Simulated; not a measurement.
# Si8Mo2Tm2, r2SCAN: a self-consistent calculation at fixed positions

Program: an electronic-structure code (development build), plane waves with its own PAW datasets. The cell is a known structure type with other elements put in, then strained and with its atoms displaced. It was generated, and needn't be a real material.

## Input

Lengths are in Å, energies in eV and positions fractional. Keys for the starting density, mixing and convergence are left out.

```yaml
crystal:
  lattice:
    - [4.130997, 5.258869, 0.093596]
    - [4.031925, -5.182128, 0.051227]
    - [-0.073002, -0.016543, -4.202857]
  atoms:
    - { symbol: Si, position: [0.379729, 0.374965, 0.496286] }
    - { symbol: Si, position: [0.612775, 0.616855, 0.484216] }
    - { symbol: Mo, position: [0.171254, 0.173013, 0.998329] }
    - { symbol: Mo, position: [0.827259, 0.835467, 0.999493] }
    - { symbol: Si, position: [0.09001, 0.902411, 0.488285] }
    - { symbol: Si, position: [0.905727, 0.079488, 0.501988] }
    - { symbol: Si, position: [0.39234, 0.074174, 0.497468] }
    - { symbol: Si, position: [0.614765, 0.927681, 0.499629] }
    - { symbol: Si, position: [0.064709, 0.383375, 0.496897] }
    - { symbol: Si, position: [0.904879, 0.616262, 0.500547] }
    - { symbol: Tm, position: [0.308758, 0.710181, 0.997135] }
    - { symbol: Tm, position: [0.695421, 0.28693, 0.996076] }
kpoints:
  mp_grid: { grid: [3, 3, 4], shift: [0.5, 0.5, 0.5] }
magnetization:
  spin_polarized: false
scf:
  occupations: { method: fermi_dirac, width: 0.0725 }
  lower_state_search: standard
hamiltonian:
  pseudopotentials: { kind: paw }
  xc: r2scan
basis:
  ecutwfc: 500
```

## Result

- Free energy: -40882.9953 eV per cell, -3406.9163 eV per atom (its zero depends on the PAW datasets)
- Energy extrapolated to zero smearing: -40882.8279 eV per cell
- Valence electrons: 106
- k-points at the start of the run: 18
- Spin: not polarised

Electrons near each atom are the smooth valence density's integral over a sphere (radii in Å: Si 1.40, Mo 1.40, Tm 1.40). The spheres may overlap, only waves up to 11 Å⁻¹ are summed, and the values aren't ionic charges.

| Atom | Electrons |
|---|---|
| Si 1 | 4.59 |
| Si 2 | 4.70 |
| Mo 3 | 12.81 |
| Mo 4 | 12.89 |
| Si 5 | 4.82 |
| Si 6 | 4.96 |
| Si 7 | 4.62 |
| Si 8 | 4.73 |
| Si 9 | 4.42 |
| Si 10 | 4.63 |
| Tm 11 | 20.98 |
| Tm 12 | 20.99 |

Long-wave Fourier components of the smooth valence density, as its integral over the cell times exp(-iG·r), in electrons:

| h k l | d, Å | Re | Im |
|---|---|---|---|
| 1 0 0 | 6.487 | -1.79 | 0.84 |
| 0 1 0 | 6.371 | 3.67 | -0.27 |
| 1 -1 0 | 5.220 | -6.38 | 1.21 |
| 0 0 1 | 4.201 | 40.1 | 0.45 |
| 1 1 0 | 4.079 | 21.9 | 0.14 |
| 1 0 -1 | 3.579 | -4.08 | -0.02 |
| 0 1 -1 | 3.544 | -0.62 | -0.34 |
| 1 0 1 | 3.475 | -4.24 | -0.28 |
| 0 1 1 | 3.471 | -0.05 | -0.44 |
| 1 -1 -1 | 3.285 | -12.5 | 1.97 |
| 1 -1 1 | 3.261 | -12.5 | 0.62 |
| 2 0 0 | 3.244 | -30.9 | 0.93 |
| 2 -1 0 | 3.223 | 31.5 | -0.59 |
| 0 2 0 | 3.185 | -34.3 | 0.06 |

This state isn't known to be the ground state.
